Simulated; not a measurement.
# Re4N8, PBE: a self-consistent calculation at fixed positions

Program: an electronic-structure code (development build), plane waves with its own PAW datasets. The cell matches entry 1552076 of the Crystallography Open Database, at 1.045 times its volume per atom.

## Input

Lengths are in Å, energies in eV and positions fractional. Keys for the starting density, mixing and convergence are left out.

```yaml
crystal:
  lattice:
    - [3.679327, 0.0, 0.0]
    - [0.0, 6.502303, 0.0]
    - [-1.838791, 0.0, 4.672829]
  atoms:
    - { symbol: Re, position: [0.3549, 0.34041, 0.19965] }
    - { symbol: Re, position: [0.6451, 0.84041, 0.30035] }
    - { symbol: Re, position: [0.6451, 0.65959, 0.80035] }
    - { symbol: Re, position: [0.3549, 0.15959, 0.69965] }
    - { symbol: "N", position: [0.194, 0.038, 0.0311] }
    - { symbol: "N", position: [0.806, 0.538, 0.4689] }
    - { symbol: "N", position: [0.806, 0.962, 0.9689] }
    - { symbol: "N", position: [0.194, 0.462, 0.5311] }
    - { symbol: "N", position: [0.259, 0.6381, 0.024] }
    - { symbol: "N", position: [0.741, 0.1381, 0.476] }
    - { symbol: "N", position: [0.741, 0.3619, 0.976] }
    - { symbol: "N", position: [0.259, 0.8619, 0.524] }
kpoints:
  mp_grid: { grid: [5, 3, 4], shift: [0.0, 0.0, 0.5] }
magnetization:
  spin_polarized: false
scf:
  occupations: { method: fermi_dirac }
  lower_state_search: "off"
hamiltonian:
  pseudopotentials: { kind: paw }
  xc: pbe
basis:
  ecutwfc: 420
```

## Result

- Free energy: -46542.3570 eV per cell, -3878.5297 eV per atom (its zero depends on the PAW datasets)
- Energy extrapolated to zero smearing: -46542.3431 eV per cell
- Valence electrons: 100
- k-points at the start of the run: 20
- Spin: not polarised

Electrons near each atom are the smooth valence density's integral over a sphere (radii in Å: Re 1.40, N 1.02). The spheres may overlap, only waves up to 11 Å⁻¹ are summed, and the values aren't ionic charges.

| Atom | Electrons |
|---|---|
| Re 1 | 14.13 |
| Re 2 | 14.13 |
| Re 3 | 14.13 |
| Re 4 | 14.13 |
| N 5 | 5.19 |
| N 6 | 5.19 |
| N 7 | 5.19 |
| N 8 | 5.19 |
| N 9 | 5.02 |
| N 10 | 5.02 |
| N 11 | 5.02 |
| N 12 | 5.02 |

Long-wave Fourier components of the smooth valence density, as its integral over the cell times exp(-iG·r), in electrons:

| h k l | d, Å | Re | Im |
|---|---|---|---|
| 0 1 1 | 3.795 | -2.08 | 0.00 |
| 0 1 -1 | 3.795 | -2.08 | 0.00 |
| 1 0 0 | 3.424 | -18.5 | 0.00 |
| 0 2 0 | 3.251 | -4.86 | 0.00 |
| 1 1 0 | 3.030 | -14.6 | 0.00 |
| 1 -1 0 | 3.030 | 14.6 | 0.00 |
| 1 1 -1 | 3.029 | -4.08 | 0.00 |
| 1 -1 -1 | 3.029 | -4.08 | 0.00 |
| 0 2 1 | 2.669 | 21.6 | 0.00 |
| 0 2 -1 | 2.669 | -21.6 | 0.00 |
| 1 0 -2 | 2.377 | 32.6 | 0.00 |
| 1 2 0 | 2.358 | 9.24 | 0.00 |
| 1 -2 0 | 2.358 | 9.24 | 0.00 |
| 1 2 -1 | 2.357 | 3.56 | 0.00 |

This state isn't known to be the ground state.
